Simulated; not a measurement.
# NOCH5, r2SCAN: a self-consistent calculation at fixed positions

Program: an electronic-structure code (development build), plane waves with its own PAW datasets. The system is an isolated atom, molecule or cluster in a periodic box.

## Input

Lengths are in Å, energies in eV and positions fractional. Keys for the starting density, mixing and convergence are left out.

```yaml
crystal:
  lattice:
    - [13.04269, 0.0, 0.0]
    - [0.0, 13.741356, 0.0]
    - [0.0, 0.0, 13.75966]
  atoms:
    - { symbol: "N", position: [0.517997694, 0.536055548, 0.589325255] }
    - { symbol: O, position: [0.523459257, 0.544116358, 0.492337836] }
    - { symbol: C, position: [0.488297198, 0.439923115, 0.469468788] }
    - { symbol: H, position: [0.590781369, 0.523695058, 0.611991586] }
    - { symbol: H, position: [0.506191005, 0.611587696, 0.612104377] }
    - { symbol: H, position: [0.409218631, 0.43124964, 0.493897071] }
    - { symbol: H, position: [0.486309767, 0.438445703, 0.387895623] }
    - { symbol: H, position: [0.540040832, 0.388412304, 0.497659682] }
kpoints:
  mp_grid: { grid: [1, 1, 1], shift: [0.0, 0.0, 0.0] }
magnetization:
  spin_polarized: false
scf:
  occupations: { method: fermi_dirac, width: 0.0403 }
  lower_state_search: "off"
hamiltonian:
  pseudopotentials: { kind: paw }
  xc: r2scan
basis:
  ecutwfc: 500
```

## Result

- Free energy: -1282.5176 eV per cell, -160.3147 eV per atom (its zero depends on the PAW datasets)
- Energy extrapolated to zero smearing: -1282.5176 eV per cell
- Valence electrons: 20
- k-points at the start of the run: 1
- Spin: not polarised

Electrons near each atom are the smooth valence density's integral over a sphere (radii in Å: N 1.02, O 0.95, C 1.06, H 0.66). The spheres may overlap, only waves up to 11 Å⁻¹ are summed, and the values aren't ionic charges.

| Atom | Electrons |
|---|---|
| N 1 | 5.62 |
| O 2 | 5.96 |
| C 3 | 4.54 |
| H 4 | 0.99 |
| H 5 | 0.85 |
| H 6 | 0.88 |
| H 7 | 0.85 |
| H 8 | 0.93 |

Long-wave Fourier components of the smooth valence density, as its integral over the cell times exp(-iG·r), in electrons:

| h k l | d, Å | Re | Im |
|---|---|---|---|
| 0 0 1 | 13.760 | -18.1 | 2.12 |
| 0 1 0 | 13.741 | -18.4 | 0.69 |
| 1 0 0 | 13.043 | -19.1 | 1.28 |
| 0 1 1 | 9.723 | 15.2 | -2.48 |
| 0 1 -1 | 9.723 | 18.0 | 1.53 |
| 1 0 1 | 9.466 | 16.6 | -3.09 |
| 1 0 -1 | 9.466 | 17.9 | 0.90 |
| 1 1 0 | 9.460 | 16.9 | -1.93 |
| 1 -1 0 | 9.460 | 18.2 | -0.49 |
| 1 1 1 | 7.795 | -13.3 | 3.36 |
| 1 1 -1 | 7.795 | -17.2 | -0.26 |
| 1 -1 1 | 7.795 | -17.2 | 2.47 |
| 1 -1 -1 | 7.795 | -15.7 | -1.42 |
| 0 0 2 | 6.880 | 13.2 | -2.97 |

This state isn't known to be the ground state.
